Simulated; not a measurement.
# Hg8O8, a composed functional: a self-consistent calculation at fixed positions

Program: an electronic-structure code (development build), plane waves with its own PAW datasets. The cell is a slab in vacuum. It was generated, and needn't be a real material.

## Input

Lengths are in Å, energies in eV and positions fractional. Keys for the starting density, mixing and convergence are left out.

```yaml
crystal:
  lattice:
    - [5.712475, 0.0, 0.0]
    - [0.2449, 3.482252, 0.0]
    - [0.0, 0.0, 23.590828]
  atoms:
    - { symbol: Hg, position: [0.238264, 0.190377, 0.183858] }
    - { symbol: Hg, position: [0.201843, 0.078035, 0.469502] }
    - { symbol: Hg, position: [0.716307, 0.640251, 0.258829] }
    - { symbol: Hg, position: [0.710616, 0.524555, 0.554635] }
    - { symbol: Hg, position: [0.256512, 0.233022, 0.03631] }
    - { symbol: Hg, position: [0.206647, 0.117087, 0.323043] }
    - { symbol: Hg, position: [0.745938, 0.689741, 0.118293] }
    - { symbol: Hg, position: [0.700131, 0.578043, 0.407318] }
    - { symbol: O, position: [0.229063, 0.522154, 0.254349] }
    - { symbol: O, position: [0.21978, 0.390979, 0.541716] }
    - { symbol: O, position: [0.743345, 0.014487, 0.190456] }
    - { symbol: O, position: [0.728784, 0.896014, 0.483165] }
    - { symbol: O, position: [0.240735, 0.85715, 0.105065] }
    - { symbol: O, position: [0.223011, 0.740261, 0.39745] }
    - { symbol: O, position: [0.733119, 0.384058, 0.045398] }
    - { symbol: O, position: [0.732581, 0.255894, 0.333682] }
kpoints:
  mp_grid: { grid: [3, 5, 1], shift: [0.5, 0.0, 0.0] }
magnetization:
  spin_polarized: false
scf:
  occupations: { method: cold, width: 0.0169 }
  lower_state_search: "off"
hamiltonian:
  pseudopotentials: { kind: paw }
  xc: { exchange: { rpbe: 0.5, pbe: 0.5 }, correlation: lyp }
basis:
  ecutwfc: 420
```

## Result

- Free energy: -114982.7789 eV per cell, -7186.4237 eV per atom (its zero depends on the PAW datasets)
- Energy extrapolated to zero smearing: -114982.7786 eV per cell
- Valence electrons: 208
- k-points at the start of the run: 8
- Spin: not polarised

Electrons near each atom are the smooth valence density's integral over a sphere (radii in Å: Hg 1.40, O 0.95). The spheres may overlap, only waves up to 11 Å⁻¹ are summed, and the values aren't ionic charges.

| Atom | Electrons |
|---|---|
| Hg 1 | 18.57 |
| Hg 2 | 18.64 |
| Hg 3 | 18.52 |
| Hg 4 | 18.36 |
| Hg 5 | 18.38 |
| Hg 6 | 18.48 |
| Hg 7 | 18.67 |
| Hg 8 | 18.56 |
| O 9 | 5.56 |
| O 10 | 5.40 |
| O 11 | 5.58 |
| O 12 | 5.51 |
| O 13 | 5.51 |
| O 14 | 5.53 |
| O 15 | 5.40 |
| O 16 | 5.52 |

Long-wave Fourier components of the smooth valence density, as its integral over the cell times exp(-iG·r), in electrons:

| h k l | d, Å | Re | Im |
|---|---|---|---|
| 0 0 1 | 23.591 | -29.7 | -106 |
| 0 0 2 | 11.795 | 21.3 | -15.3 |
| 0 0 3 | 7.864 | -20.1 | -15.6 |
| 0 0 4 | 5.898 | 12.0 | -19.7 |
| 1 0 0 | 5.698 | -2.33 | -0.13 |
| 1 0 1 | 5.539 | -4.47 | -13.8 |
| 1 0 -1 | 5.539 | 4.13 | -11.9 |
| 1 0 2 | 5.131 | 6.23 | -1.04 |
| 1 0 -2 | 5.131 | -9.24 | -6.21 |
| 0 0 5 | 4.718 | -3.82 | -4.38 |
| 1 0 3 | 4.614 | -9.95 | -11.2 |
| 1 0 -3 | 4.614 | 7.76 | -7.91 |
| 1 0 4 | 4.098 | 6.85 | -14.3 |
| 1 0 -4 | 4.098 | -4.83 | -17.8 |

This state isn't known to be the ground state.
